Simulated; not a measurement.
# Eu2Co2O6, PBE: a self-consistent calculation at fixed positions

Program: an electronic-structure code (development build), plane waves with its own PAW datasets. The cell is a known structure type with other elements put in, at an estimated volume. It was generated, and needn't be a real material.

## Input

Lengths are in Å, energies in eV and positions fractional. Keys for the starting density, mixing and convergence are left out.

```yaml
crystal:
  lattice:
    - [2.84738591, 1.64393776, 4.6144609]
    - [-2.84738591, 1.64393776, 4.6144609]
    - [0.0, -3.28787451, 4.6144609]
  atoms:
    - { symbol: Eu, position: [0.25, 0.25, 0.25], spin: 7.0 }
    - { symbol: Eu, position: [0.75, 0.75, 0.75], spin: 7.0 }
    - { symbol: Co, position: [0.0, 0.0, 0.0], spin: 3.0 }
    - { symbol: Co, position: [0.5, 0.5, 0.5], spin: 3.0 }
    - { symbol: O, position: [0.30786, 0.19204, 0.75], spin: 0.0 }
    - { symbol: O, position: [0.75, 0.30786, 0.19204], spin: 0.0 }
    - { symbol: O, position: [0.19204, 0.75, 0.30786], spin: 0.0 }
    - { symbol: O, position: [0.69214, 0.80796, 0.25], spin: 0.0 }
    - { symbol: O, position: [0.25, 0.69214, 0.80796], spin: 0.0 }
    - { symbol: O, position: [0.80796, 0.25, 0.69214], spin: 0.0 }
kpoints:
  mp_grid: { grid: [4, 4, 4], shift: [0.5, 0.5, 0.5] }
magnetization:
  spin_polarized: true
scf:
  occupations: { method: fermi_dirac }
hamiltonian:
  pseudopotentials: { kind: paw }
  xc: pbe
basis:
  ecutwfc: 420
```

## Result

- Free energy: -31193.1722 eV per cell, -3119.3172 eV per atom (its zero depends on the PAW datasets)
- Energy extrapolated to zero smearing: -31192.9080 eV per cell
- Valence electrons: 104
- k-points at the start of the run: 12
- Spin: collinear
- Total spin moment of the cell: about 8.0 μB

Electrons near each atom are the smooth valence density's integral over a sphere (radii in Å: Eu 1.40, Co 1.39, O 0.95). The spheres may overlap, only waves up to 11 Å⁻¹ are summed, and the values aren't ionic charges. The spin moments are the program's own, from other spheres that don't overlap.

| Atom | Electrons | Spin moment, μB |
|---|---|---|
| Eu 1 | 14.51 | 6.30 |
| Eu 2 | 14.51 | 6.30 |
| Co 3 | 16.74 | -1.86 |
| Co 4 | 16.73 | -1.93 |
| O 5 | 5.58 | -0.15 |
| O 6 | 5.58 | -0.15 |
| O 7 | 5.58 | -0.15 |
| O 8 | 5.58 | -0.15 |
| O 9 | 5.58 | -0.15 |
| O 10 | 5.58 | -0.15 |

Long-wave Fourier components of the smooth valence density, as its integral over the cell times exp(-iG·r), in electrons:

| h k l | d, Å | Re | Im |
|---|---|---|---|
| 1 1 1 | 4.614 | 0.02 | 0.00 |
| 0 1 1 | 4.016 | 13.1 | 0.00 |
| 1 0 1 | 4.016 | 13.1 | 0.00 |
| 1 1 0 | 4.016 | 13.1 | 0.00 |
| 1 -1 0 | 2.847 | 32.7 | 0.00 |
| 0 1 -1 | 2.847 | 32.7 | 0.00 |
| 1 0 -1 | 2.847 | 32.7 | 0.00 |
| 1 1 2 | 2.833 | 34.8 | 0.00 |
| 1 2 1 | 2.833 | 34.8 | 0.00 |
| 2 1 1 | 2.833 | 34.8 | 0.00 |
| 0 1 2 | 2.423 | -10.4 | 0.00 |
| 0 2 1 | 2.423 | 10.4 | 0.00 |
| 1 0 2 | 2.423 | 10.4 | 0.00 |
| 2 0 1 | 2.423 | -10.4 | 0.00 |

This state isn't known to be the ground state.
